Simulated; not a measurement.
# IrLiGa2, r2SCAN: a self-consistent calculation at fixed positions

Program: an electronic-structure code (development build), plane waves with its own PAW datasets. The cell matches entry 1527263 of the Crystallography Open Database, at 1.026 times its volume per atom.

## Input

Lengths are in Å, energies in eV and positions fractional. Keys for the starting density, mixing and convergence are left out.

```yaml
crystal:
  lattice:
    - [0.0, 3.028144, 3.028144]
    - [3.028144, 0.0, 3.028144]
    - [3.028144, 3.028144, 0.0]
  atoms:
    - { symbol: Ir, position: [0.0, 0.0, 0.0] }
    - { symbol: Li, position: [0.5, 0.5, 0.5] }
    - { symbol: Ga, position: [0.25, 0.25, 0.25] }
    - { symbol: Ga, position: [0.75, 0.75, 0.75] }
kpoints:
  mp_grid: { grid: [5, 5, 5], shift: [0.0, 0.0, 0.0] }
magnetization:
  spin_polarized: false
scf:
  occupations: { method: fermi_dirac }
  lower_state_search: "off"
hamiltonian:
  pseudopotentials: { kind: paw }
  xc: r2scan
basis:
  ecutwfc: 500
```

## Result

- Free energy: -19736.5078 eV per cell, -4934.1269 eV per atom (its zero depends on the PAW datasets)
- Energy extrapolated to zero smearing: -19736.4768 eV per cell
- Valence electrons: 46
- k-points at the start of the run: 10
- Spin: not polarised

Electrons near each atom are the smooth valence density's integral over a sphere (radii in Å: Ir 1.40, Li 1.40, Ga 1.40). The spheres may overlap, only waves up to 11 Å⁻¹ are summed, and the values aren't ionic charges.

| Atom | Electrons |
|---|---|
| Ir 1 | 16.24 |
| Li 2 | 3.15 |
| Ga 3 | 12.22 |
| Ga 4 | 12.22 |

Long-wave Fourier components of the smooth valence density, as the integral over the cell of the density times exp(-iG·r), in electrons:

| h k l | d, Å | Re | Im |
|---|---|---|---|
| 0 0 1 | 3.497 | 9.42 | 0.00 |
| 0 1 0 | 3.497 | 9.42 | 0.00 |
| 1 0 0 | 3.497 | 9.42 | 0.00 |
| 1 1 1 | 3.497 | 9.42 | 0.00 |
| 0 1 1 | 3.028 | -6.27 | 0.00 |
| 1 0 1 | 3.028 | -6.27 | 0.00 |
| 1 1 0 | 3.028 | -6.27 | 0.00 |
| 0 1 -1 | 2.141 | 22.5 | 0.00 |
| 1 0 -1 | 2.141 | 22.5 | 0.00 |
| 1 1 2 | 2.141 | 22.5 | 0.00 |
| 1 2 1 | 2.141 | 22.5 | 0.00 |
| 1 -1 0 | 2.141 | 22.5 | 0.00 |
| 2 1 1 | 2.141 | 22.5 | 0.00 |
| 1 1 -1 | 1.826 | 3.28 | 0.00 |

This state isn't known to be the ground state.
